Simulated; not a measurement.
# Mn2C2O6, a composed functional: a self-consistent calculation at fixed positions

Program: an electronic-structure code (development build), plane waves with its own PAW datasets. The cell is strained, with displaced atoms. It was generated, and needn't be a real material.

## Input

Lengths are in Å, energies in eV and positions fractional. Keys for the starting density, mixing and convergence are left out.

```yaml
crystal:
  lattice:
    - [4.893043, 0.008104, -0.072744]
    - [-2.439504, 4.18575, -0.107839]
    - [-2.523638, 1.210664, 5.275105]
  atoms:
    - { symbol: Mn, position: [0.982896, 0.986057, 0.992462] }
    - { symbol: Mn, position: [0.499959, 0.483464, 0.522485] }
    - { symbol: C, position: [0.248391, 0.737849, 0.755929] }
    - { symbol: C, position: [0.752201, 0.234221, 0.253478] }
    - { symbol: O, position: [0.520949, 0.74749, 0.738111] }
    - { symbol: O, position: [0.253515, 0.009773, 0.760076] }
    - { symbol: O, position: [0.95875, 0.448526, 0.752499] }
    - { symbol: O, position: [0.461697, 0.235432, 0.248073] }
    - { symbol: O, position: [0.727089, 0.96178, 0.244209] }
    - { symbol: O, position: [0.019013, 0.512338, 0.243975] }
kpoints:
  mp_grid: { grid: [3, 3, 2], shift: [0, 0, 0] }
magnetization:
  spin_polarized: false
scf:
  occupations: { method: cold, width: 0.0109 }
hamiltonian:
  pseudopotentials: { kind: paw }
  xc: { preset: r2scan0, exx: 0.051 }
basis:
  ecutwfc: 500
```

## Result

The hybrid ran on the mesh above. Its free energy and density were then corrected to a 5×5×4 mesh, by adding the change that an r2SCAN run showed between the two meshes.

- Free energy: -11714.4174 eV per cell, -1171.4417 eV per atom (its zero depends on the PAW datasets)
- Valence electrons: 74
- k-points at the start of the run: 10
- Spin: not polarised

Electrons near each atom are the smooth valence density's integral over a sphere (radii in Å: Mn 1.40, C 1.06, O 0.95). The spheres may overlap, only waves up to 11 Å⁻¹ are summed, and the values aren't ionic charges.

| Atom | Electrons |
|---|---|
| Mn 1 | 14.07 |
| Mn 2 | 14.09 |
| C 3 | 5.13 |
| C 4 | 5.35 |
| O 5 | 5.88 |
| O 6 | 5.90 |
| O 7 | 5.80 |
| O 8 | 5.80 |
| O 9 | 5.94 |
| O 10 | 5.88 |

Long-wave Fourier components of the smooth valence density, as its integral over the cell times exp(-iG·r), in electrons:

| h k l | d, Å | Re | Im |
|---|---|---|---|
| 0 0 1 | 5.276 | 0.66 | 2.33 |
| 0 1 0 | 4.114 | 0.58 | -0.53 |
| 1 -1 -1 | 4.068 | -0.41 | -1.03 |
| 1 0 0 | 4.023 | -0.87 | 1.37 |
| 1 0 -1 | 3.825 | 12.5 | 1.58 |
| 1 -1 0 | 3.737 | 10.4 | -0.05 |
| 0 1 1 | 3.597 | 11.8 | 0.24 |
| 0 1 -1 | 2.978 | 30.0 | 3.14 |
| 1 -1 -2 | 2.873 | 28.9 | 0.44 |
| 1 0 1 | 2.805 | 28.9 | 0.19 |
| 0 0 2 | 2.638 | -8.90 | -2.25 |
| 1 0 -2 | 2.610 | 0.15 | -3.22 |
| 1 -1 1 | 2.543 | 0.09 | 2.28 |
| 2 -1 -1 | 2.446 | 11.9 | 0.77 |

This state isn't known to be the ground state.
